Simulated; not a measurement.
# BiKO6Li5Ca, r2SCAN: a self-consistent calculation at fixed positions

Program: an electronic-structure code (development build), plane waves with its own PAW datasets. The cell is a crystal's, with a point defect. It was generated, and needn't be a real material.

## Input

Lengths are in Å, energies in eV and positions fractional. Keys for the starting density, mixing and convergence are left out.

```yaml
crystal:
  lattice:
    - [4.319835, 2.622074, 2.489376]
    - [-4.279296, 2.534146, 2.507075]
    - [-0.055878, -5.105262, 2.447306]
  atoms:
    - { symbol: Bi, position: [0.993661, 0.988621, 0.987893] }
    - { symbol: K, position: [0.501421, 0.506724, 0.500911] }
    - { symbol: O, position: [0.265938, 0.904337, 0.272197] }
    - { symbol: O, position: [0.265989, 0.255005, 0.887601] }
    - { symbol: O, position: [0.921288, 0.278152, 0.2641] }
    - { symbol: O, position: [0.727676, 0.083654, 0.723068] }
    - { symbol: O, position: [0.088256, 0.716764, 0.709299] }
    - { symbol: O, position: [0.720823, 0.733076, 0.091097] }
    - { symbol: Li, position: [0.672917, 0.351464, 0.992199] }
    - { symbol: Ca, position: [0.98713, 0.64455, 0.331499] }
    - { symbol: Li, position: [0.339974, 0.999712, 0.650719] }
    - { symbol: Li, position: [0.346103, 0.650301, 0.000247] }
    - { symbol: Li, position: [0.999456, 0.352083, 0.65676] }
    - { symbol: Li, position: [0.678436, 0.012451, 0.362681] }
kpoints:
  mp_grid: { grid: [4, 4, 4], shift: [0.0, 0.5, 0.5] }
magnetization:
  spin_polarized: false
scf:
  occupations: { method: fermi_dirac, width: 0.0145 }
  lower_state_search: "off"
hamiltonian:
  pseudopotentials: { kind: paw }
  xc: r2scan
basis:
  ecutwfc: 500
```

## Result

- Free energy: -20220.5262 eV per cell, -1444.3233 eV per atom (its zero depends on the PAW datasets)
- Energy extrapolated to zero smearing: -20220.5245 eV per cell
- Valence electrons: 85
- k-points at the start of the run: 32
- Spin: not polarised

Electrons near each atom are the smooth valence density's integral over a sphere (radii in Å: Bi 1.40, K 1.40, O 0.95, Li 1.40, Ca 1.40). The spheres may overlap, only waves up to 11 Å⁻¹ are summed, and the values aren't ionic charges.

| Atom | Electrons |
|---|---|
| Bi 1 | 13.08 |
| K 2 | 7.85 |
| O 3 | 5.74 |
| O 4 | 5.68 |
| O 5 | 5.79 |
| O 6 | 5.72 |
| O 7 | 5.77 |
| O 8 | 5.78 |
| Li 9 | 3.47 |
| Ca 10 | 9.67 |
| Li 11 | 3.55 |
| Li 12 | 3.36 |
| Li 13 | 3.53 |
| Li 14 | 3.36 |

Long-wave Fourier components of the smooth valence density, as its integral over the cell times exp(-iG·r), in electrons:

| h k l | d, Å | Re | Im |
|---|---|---|---|
| 1 0 0 | 5.314 | 16.9 | 1.00 |
| 0 0 1 | 5.310 | 6.58 | -3.32 |
| 0 1 0 | 5.289 | 6.84 | 5.58 |
| 1 0 -1 | 4.439 | 4.00 | 5.11 |
| 0 1 -1 | 4.361 | 4.65 | -5.55 |
| 1 -1 0 | 4.299 | 4.33 | -3.78 |
| 1 1 -1 | 3.432 | 13.3 | -4.38 |
| 1 -1 -1 | 3.369 | 18.3 | -1.35 |
| 1 1 0 | 3.367 | 8.65 | 3.07 |
| 0 1 1 | 3.336 | 17.4 | 1.85 |
| 1 0 1 | 3.315 | 10.6 | -3.03 |
| 1 -1 1 | 3.314 | 12.2 | 4.60 |
| 2 0 -1 | 2.703 | -13.9 | 3.74 |
| 1 0 -2 | 2.701 | -14.4 | -1.70 |

This state isn't known to be the ground state.
